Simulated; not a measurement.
# Tb2Ta4, a composed functional: a self-consistent calculation at fixed positions

Program: an electronic-structure code (development build), plane waves with its own PAW datasets. The cell is a known structure type with other elements put in, at an estimated volume. It was generated, and needn't be a real material.

## Input

Lengths are in Å, energies in eV and positions fractional. Keys for the starting density, mixing and convergence are left out.

```yaml
crystal:
  lattice:
    - [0.0, 3.965801, 3.965801]
    - [3.965801, 0.0, 3.965801]
    - [3.965801, 3.965801, 0.0]
  atoms:
    - { symbol: Tb, position: [0.0, 0.0, 0.0] }
    - { symbol: Tb, position: [0.25, 0.25, 0.25] }
    - { symbol: Ta, position: [0.625, 0.625, 0.625] }
    - { symbol: Ta, position: [0.125, 0.625, 0.625] }
    - { symbol: Ta, position: [0.625, 0.625, 0.125] }
    - { symbol: Ta, position: [0.625, 0.125, 0.625] }
kpoints:
  mp_grid: { grid: [4, 4, 4], shift: [0.0, 0.0, 0.0] }
magnetization:
  spin_polarized: false
scf:
  occupations: { method: fermi_dirac }
  lower_state_search: "off"
hamiltonian:
  pseudopotentials: { kind: paw }
  xc: { exchange: pbe, correlation: lda }
basis:
  ecutwfc: 420
```

## Result

- Free energy: -60093.6056 eV per cell, -10015.6009 eV per atom (its zero depends on the PAW datasets)
- Energy extrapolated to zero smearing: -60092.8872 eV per cell
- Valence electrons: 90
- k-points at the start of the run: 8
- Spin: not polarised

Electrons near each atom are the smooth valence density's integral over a sphere (radii in Å: Tb 1.40, Ta 1.40). The spheres may overlap, only waves up to 11 Å⁻¹ are summed, and the values aren't ionic charges.

| Atom | Electrons |
|---|---|
| Tb 1 | 17.04 |
| Tb 2 | 17.04 |
| Ta 3 | 11.48 |
| Ta 4 | 11.48 |
| Ta 5 | 11.48 |
| Ta 6 | 11.48 |

Long-wave Fourier components of the smooth valence density, as its integral over the cell times exp(-iG·r), in electrons:

| h k l | d, Å | Re | Im |
|---|---|---|---|
| 0 0 1 | 4.579 | 1.45 | -1.45 |
| 0 1 0 | 4.579 | 1.45 | -1.45 |
| 1 0 0 | 4.579 | 1.45 | -1.45 |
| 1 1 1 | 4.579 | 1.45 | 1.45 |
| 0 1 -1 | 2.804 | 22.2 | 0.00 |
| 1 0 -1 | 2.804 | 22.2 | 0.00 |
| 1 1 2 | 2.804 | 22.2 | 0.00 |
| 1 -1 0 | 2.804 | 22.2 | 0.00 |
| 1 2 1 | 2.804 | 22.2 | 0.00 |
| 2 1 1 | 2.804 | 22.2 | 0.00 |
| 1 1 -1 | 2.392 | 16.3 | -16.3 |
| 1 2 0 | 2.392 | 16.3 | 16.3 |
| 2 1 0 | 2.392 | 16.3 | 16.3 |
| 2 2 1 | 2.392 | 16.3 | -16.3 |

A later search on this cell and these settings reached a state 4.3 meV per atom lower, so the state above isn't the ground state.
